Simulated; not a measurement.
# Co, a composed functional: a self-consistent calculation at fixed positions

Program: an electronic-structure code (development build), plane waves with its own PAW datasets. The cell is a known structure type with other elements put in, at an estimated volume. It was generated, and needn't be a real material.

## Input

Lengths are in Å, energies in eV and positions fractional. Keys for the starting density, mixing and convergence are left out.

```yaml
crystal:
  lattice:
    - [-1.405291, 1.405291, 1.405291]
    - [1.405291, -1.405291, 1.405291]
    - [1.405291, 1.405291, -1.405291]
  atoms:
    - { symbol: Co, position: [0.0, 0.0, 0.0] }
kpoints:
  mp_grid: { grid: [6, 6, 6], shift: [0, 0, 0] }
magnetization:
  spin_polarized: false
scf:
  occupations: { method: methfessel_paxton, width: 0.0457 }
hamiltonian:
  pseudopotentials: { kind: paw }
  xc:
    exchange: pbe
    correlation: pbe
    exx: [{ coeff: 0.337, omega: 0.588 }, { coeff: 0.051 }]
basis:
  ecutwfc: 420
```

## Result

The hybrid ran on the mesh above. Its free energy and density were then corrected to a 9×9×9 mesh, by adding the change that a PBE run showed between the two meshes.

- Free energy: -5122.0437 eV per cell, -5122.0437 eV per atom (its zero depends on the PAW datasets)
- Valence electrons: 17
- k-points at the start of the run: 16
- Spin: not polarised

Electrons near each atom are the smooth valence density's integral over a sphere (radii in Å: Co 1.39). The spheres may overlap, only waves up to 11 Å⁻¹ are summed, and the values aren't ionic charges.

| Atom | Electrons |
|---|---|
| Co 1 | 16.90 |

Long-wave Fourier components of the smooth valence density, as its integral over the cell times exp(-iG·r), in electrons:

| h k l | d, Å | Re | Im |
|---|---|---|---|
| 0 0 1 | 1.987 | 9.50 | 0.00 |
| 0 1 0 | 1.987 | 9.50 | 0.00 |
| 0 1 -1 | 1.987 | 9.50 | 0.00 |
| 1 0 0 | 1.987 | 9.50 | 0.00 |
| 1 0 -1 | 1.987 | 9.50 | 0.00 |
| 1 -1 0 | 1.987 | 9.50 | 0.00 |
| 1 1 -1 | 1.405 | 6.56 | 0.00 |
| 1 -1 1 | 1.405 | 6.56 | 0.00 |
| 1 -1 -1 | 1.405 | 6.56 | 0.00 |
| 2 -1 -1 | 1.147 | 4.66 | 0.00 |
| 0 1 1 | 1.147 | 4.66 | 0.00 |
| 0 1 -2 | 1.147 | 4.66 | 0.00 |
| 0 2 -1 | 1.147 | 4.66 | 0.00 |
| 1 0 1 | 1.147 | 4.66 | 0.00 |

A later search on this cell and these settings reached a state 235 meV per atom lower, so the state above isn't the ground state.
